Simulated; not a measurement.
# Br3NLi6, PBE: a self-consistent calculation at fixed positions

Program: an electronic-structure code (development build), plane waves with its own PAW datasets. The cell is disordered. It was generated, and needn't be a real material.

## Input

Lengths are in Å, energies in eV and positions fractional. Keys for the starting density, mixing and convergence are left out.

```yaml
crystal:
  lattice:
    - [5.588866, 1.091872, 1.288632]
    - [0.249043, 5.597519, -0.05816]
    - [0.519533, -0.076238, 6.374683]
  atoms:
    - { symbol: Br, position: [0.202478, 0.557424, 0.658875] }
    - { symbol: Br, position: [0.349805, 0.968525, 0.953489] }
    - { symbol: Br, position: [0.764795, 0.816987, 0.530038] }
    - { symbol: "N", position: [0.826659, 0.450523, 0.67694] }
    - { symbol: Li, position: [0.567632, 0.505156, 0.049947] }
    - { symbol: Li, position: [0.663019, 0.285986, 0.415004] }
    - { symbol: Li, position: [0.141741, 0.361665, 0.285992] }
    - { symbol: Li, position: [0.985062, 0.055255, 0.757197] }
    - { symbol: Li, position: [0.374164, 0.90134, 0.371343] }
    - { symbol: Li, position: [0.930904, 0.745086, 0.083469] }
kpoints:
  mp_grid: { grid: [4, 4, 3], shift: [0.5, 0.0, 0.0] }
magnetization:
  spin_polarized: false
scf:
  occupations: { method: fermi_dirac, width: 0.1352 }
  lower_state_search: "off"
hamiltonian:
  pseudopotentials: { kind: paw }
  xc: pbe
basis:
  ecutwfc: 420
```

## Result

- Free energy: -9963.1046 eV per cell, -996.3105 eV per atom (its zero depends on the PAW datasets)
- Energy extrapolated to zero smearing: -9962.9667 eV per cell
- Valence electrons: 44
- k-points at the start of the run: 24
- Spin: not polarised

Electrons near each atom are the smooth valence density's integral over a sphere (radii in Å: Br 1.40, N 1.02, Li 1.40). The spheres may overlap, only waves up to 11 Å⁻¹ are summed, and the values aren't ionic charges.

| Atom | Electrons |
|---|---|
| Br 1 | 6.08 |
| Br 2 | 6.07 |
| Br 3 | 6.11 |
| N 4 | 4.45 |
| Li 5 | 2.53 |
| Li 6 | 2.57 |
| Li 7 | 2.49 |
| Li 8 | 2.56 |
| Li 9 | 2.49 |
| Li 10 | 2.47 |

Long-wave Fourier components of the smooth valence density, as its integral over the cell times exp(-iG·r), in electrons:

| h k l | d, Å | Re | Im |
|---|---|---|---|
| 0 0 1 | 6.085 | -5.07 | 6.61 |
| 0 1 0 | 5.434 | -2.33 | 5.15 |
| 1 0 0 | 5.410 | 1.86 | 0.79 |
| 1 0 1 | 4.852 | -3.80 | -1.87 |
| 1 1 0 | 4.408 | -3.54 | -2.58 |
| 0 1 -1 | 4.252 | 5.14 | 2.23 |
| 1 1 1 | 3.912 | 2.97 | -3.15 |
| 0 1 1 | 3.879 | 2.68 | -2.47 |
| 1 0 -1 | 3.538 | -1.37 | -8.72 |
| 1 -1 0 | 3.438 | -2.85 | -2.57 |
| 1 -1 1 | 3.384 | 0.88 | -6.98 |
| 1 1 -1 | 3.304 | 0.59 | -5.19 |
| 1 0 2 | 3.089 | -2.43 | -2.05 |
| 0 0 2 | 3.042 | 1.57 | -2.95 |

This state isn't known to be the ground state.
